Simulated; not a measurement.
# Sr2F2Zn2P2SnTaO3, r2SCAN: a self-consistent calculation at fixed positions

Program: an electronic-structure code (development build), plane waves with its own PAW datasets. The cell is a stack of two films. It was generated, and needn't be a real material.

## Input

Lengths are in Å, energies in eV and positions fractional. Keys for the starting density, mixing and convergence are left out.

```yaml
crystal:
  lattice:
    - [3.847695, -0.034045, -0.033656]
    - [-0.034045, 3.837909, -0.027241]
    - [-0.116513, -0.094304, 13.224412]
  atoms:
    - { symbol: Sr, position: [0.066049, 0.986624, 0.289399] }
    - { symbol: Sr, position: [0.571259, 0.490569, 0.501104] }
    - { symbol: F, position: [0.07908, 0.505485, 0.395565] }
    - { symbol: F, position: [0.562556, 0.999061, 0.39869] }
    - { symbol: Zn, position: [0.068394, 0.502469, 0.057612] }
    - { symbol: Zn, position: [0.569194, 0.00166, 0.054244] }
    - { symbol: P, position: [0.564277, 0.493277, 0.168762] }
    - { symbol: P, position: [0.065649, 0.00265, 0.624227] }
    - { symbol: Sn, position: [0.229743, 0.227905, 0.931526] }
    - { symbol: Ta, position: [0.755105, 0.724247, 0.79049] }
    - { symbol: O, position: [0.237785, 0.733687, 0.798352] }
    - { symbol: O, position: [0.734901, 0.213895, 0.790058] }
    - { symbol: O, position: [0.737172, 0.717844, 0.930905] }
kpoints:
  mp_grid: { grid: [5, 5, 2], shift: [0.5, 0.5, 0.5] }
magnetization:
  spin_polarized: false
scf:
  occupations: { method: fermi_dirac, width: 0.0272 }
  lower_state_search: "off"
hamiltonian:
  pseudopotentials: { kind: paw }
  xc: r2scan
basis:
  ecutwfc: 500
```

## Result

- Free energy: -34592.9265 eV per cell, -2660.9943 eV per atom (its zero depends on the PAW datasets)
- Energy extrapolated to zero smearing: -34592.9240 eV per cell
- Valence electrons: 113
- k-points at the start of the run: 25
- Spin: not polarised

Electrons near each atom are the smooth valence density's integral over a sphere (radii in Å: Sr 1.40, F 0.96, Zn 1.40, P 1.39, Sn 1.40, Ta 1.40, O 0.95). The spheres may overlap, only waves up to 11 Å⁻¹ are summed, and the values aren't ionic charges.

| Atom | Electrons |
|---|---|
| Sr 1 | 8.14 |
| Sr 2 | 8.14 |
| F 3 | 6.80 |
| F 4 | 6.80 |
| Zn 5 | 12.03 |
| Zn 6 | 11.83 |
| P 7 | 4.68 |
| P 8 | 4.29 |
| Sn 9 | 12.61 |
| Ta 10 | 12.33 |
| O 11 | 5.88 |
| O 12 | 5.87 |
| O 13 | 5.84 |

Long-wave Fourier components of the smooth valence density, as its integral over the cell times exp(-iG·r), in electrons:

| h k l | d, Å | Re | Im |
|---|---|---|---|
| 0 0 1 | 13.222 | 22.1 | 5.20 |
| 0 0 2 | 6.611 | 11.8 | 19.6 |
| 0 0 3 | 4.407 | 1.60 | -20.0 |
| 1 0 0 | 3.847 | 0.82 | 3.12 |
| 0 1 0 | 3.837 | -0.34 | 3.71 |
| 1 0 -1 | 3.711 | 9.00 | -1.64 |
| 0 1 -1 | 3.700 | 6.43 | -0.21 |
| 1 0 1 | 3.676 | -4.95 | -3.47 |
| 0 1 1 | 3.671 | -3.89 | -3.54 |
| 1 0 -2 | 3.351 | -9.21 | -7.78 |
| 0 1 -2 | 3.340 | -6.07 | -11.6 |
| 0 0 4 | 3.305 | 3.86 | -15.1 |
| 1 0 2 | 3.300 | -6.67 | -3.35 |
| 0 1 2 | 3.298 | -8.88 | -7.03 |

This state isn't known to be the ground state.
